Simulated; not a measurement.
# HoH2, r2SCAN: a self-consistent calculation at fixed positions

Program: an electronic-structure code (development build), plane waves with its own PAW datasets. The cell matches entry 9009018 of the Crystallography Open Database, at 1.022 times its volume per atom.

## Input

Lengths are in Å, energies in eV and positions fractional. Keys for the starting density, mixing and convergence are left out.

```yaml
crystal:
  lattice:
    - [0.0, 2.601636, 2.601636]
    - [2.601636, 0.0, 2.601636]
    - [2.601636, 2.601636, 0.0]
  atoms:
    - { symbol: Ho, position: [0.0, 0.0, 0.0] }
    - { symbol: H, position: [0.25, 0.25, 0.25] }
    - { symbol: H, position: [0.75, 0.75, 0.75] }
kpoints:
  mp_grid: { grid: [6, 6, 6], shift: [0.0, 0.0, 0.0] }
magnetization:
  spin_polarized: false
scf:
  occupations: { method: fermi_dirac, width: 0.0487 }
  lower_state_search: "off"
hamiltonian:
  pseudopotentials: { kind: paw }
  xc: r2scan
basis:
  ecutwfc: 500
```

## Result

- Free energy: -11361.7920 eV per cell, -3787.2640 eV per atom (its zero depends on the PAW datasets)
- Energy extrapolated to zero smearing: -11361.7324 eV per cell
- Valence electrons: 23
- k-points at the start of the run: 16
- Spin: not polarised

Electrons near each atom are the smooth valence density's integral over a sphere (radii in Å: Ho 1.40, H 0.66). The spheres may overlap, only waves up to 11 Å⁻¹ are summed, and the values aren't ionic charges.

| Atom | Electrons |
|---|---|
| Ho 1 | 18.92 |
| H 2 | 0.71 |
| H 3 | 0.71 |

Long-wave Fourier components of the smooth valence density, as its integral over the cell times exp(-iG·r), in electrons:

| h k l | d, Å | Re | Im |
|---|---|---|---|
| 0 0 1 | 3.004 | 13.6 | 0.00 |
| 0 1 0 | 3.004 | 13.6 | 0.00 |
| 1 0 0 | 3.004 | 13.6 | 0.00 |
| 1 1 1 | 3.004 | 13.6 | 0.00 |
| 0 1 1 | 2.602 | 10.8 | 0.00 |
| 1 0 1 | 2.602 | 10.8 | 0.00 |
| 1 1 0 | 2.602 | 10.8 | 0.00 |
| 0 1 -1 | 1.840 | 9.33 | 0.00 |
| 1 0 -1 | 1.840 | 9.33 | 0.00 |
| 1 1 2 | 1.840 | 9.33 | 0.00 |
| 1 2 1 | 1.840 | 9.33 | 0.00 |
| 1 -1 0 | 1.840 | 9.33 | 0.00 |
| 2 1 1 | 1.840 | 9.33 | 0.00 |
| 0 1 2 | 1.569 | 6.55 | 0.00 |

A later search on this cell and these settings reached a state 43 meV per atom lower, so the state above isn't the ground state.
